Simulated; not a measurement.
# B2Ir3Tm, a composed functional: a self-consistent calculation at fixed positions

Program: an electronic-structure code (development build), plane waves with its own PAW datasets. The cell is a known structure type with other elements put in, at an estimated volume. It was generated, and needn't be a real material.

## Input

Lengths are in Å, energies in eV and positions fractional. Keys for the starting density, mixing and convergence are left out.

```yaml
crystal:
  lattice:
    - [5.35043659, 0.0, 0.0]
    - [2.6752183, -4.63872714, 0.0]
    - [0.06423661, 0.0, -3.06675297]
  atoms:
    - { symbol: B, position: [0.333, 0.334, 0.0] }
    - { symbol: B, position: [0.667, 0.666, 0.0] }
    - { symbol: Ir, position: [0.5, 0.5, 0.5] }
    - { symbol: Ir, position: [0.0, 0.5, 0.5] }
    - { symbol: Ir, position: [0.5, 0.0, 0.5] }
    - { symbol: Tm, position: [0.0, 0.0, 0.0] }
kpoints:
  mp_grid: { grid: [4, 4, 6], shift: [0.0, 0.5, 0.5] }
magnetization:
  spin_polarized: false
scf:
  occupations: { method: fermi_dirac }
  lower_state_search: standard
hamiltonian:
  pseudopotentials: { kind: paw }
  xc: { exchange: r2scan, correlation: pbe }
basis:
  ecutwfc: 500
```

## Result

- Free energy: -49076.9235 eV per cell, -8179.4872 eV per atom (its zero depends on the PAW datasets)
- Energy extrapolated to zero smearing: -49076.7510 eV per cell
- Valence electrons: 80
- k-points at the start of the run: 30
- Spin: not polarised

Electrons near each atom are the smooth valence density's integral over a sphere (radii in Å: B 1.15, Ir 1.40, Tm 1.40). The spheres may overlap, only waves up to 11 Å⁻¹ are summed, and the values aren't ionic charges.

| Atom | Electrons |
|---|---|
| B 1 | 3.34 |
| B 2 | 3.34 |
| Ir 3 | 16.57 |
| Ir 4 | 16.57 |
| Ir 5 | 16.56 |
| Tm 6 | 20.99 |

Long-wave Fourier components of the smooth valence density, as its integral over the cell times exp(-iG·r), in electrons:

| h k l | d, Å | Re | Im |
|---|---|---|---|
| 0 1 0 | 4.639 | 3.55 | 0.00 |
| 1 0 0 | 4.634 | 3.57 | 0.00 |
| 1 1 0 | 4.634 | 3.57 | 0.00 |
| 0 0 1 | 3.067 | -11.8 | 0.00 |
| 1 2 0 | 2.677 | 7.87 | 0.00 |
| 1 -1 0 | 2.677 | 7.87 | 0.00 |
| 2 1 0 | 2.675 | 7.87 | 0.00 |
| 1 0 1 | 2.579 | 21.7 | 0.00 |
| 1 1 1 | 2.579 | 21.7 | 0.00 |
| 0 1 1 | 2.558 | 21.5 | 0.00 |
| 0 1 -1 | 2.558 | 21.5 | 0.00 |
| 1 0 -1 | 2.536 | 21.4 | 0.00 |
| 1 1 -1 | 2.536 | 21.4 | 0.00 |
| 0 2 0 | 2.319 | 34.2 | 0.00 |

This state isn't known to be the ground state.
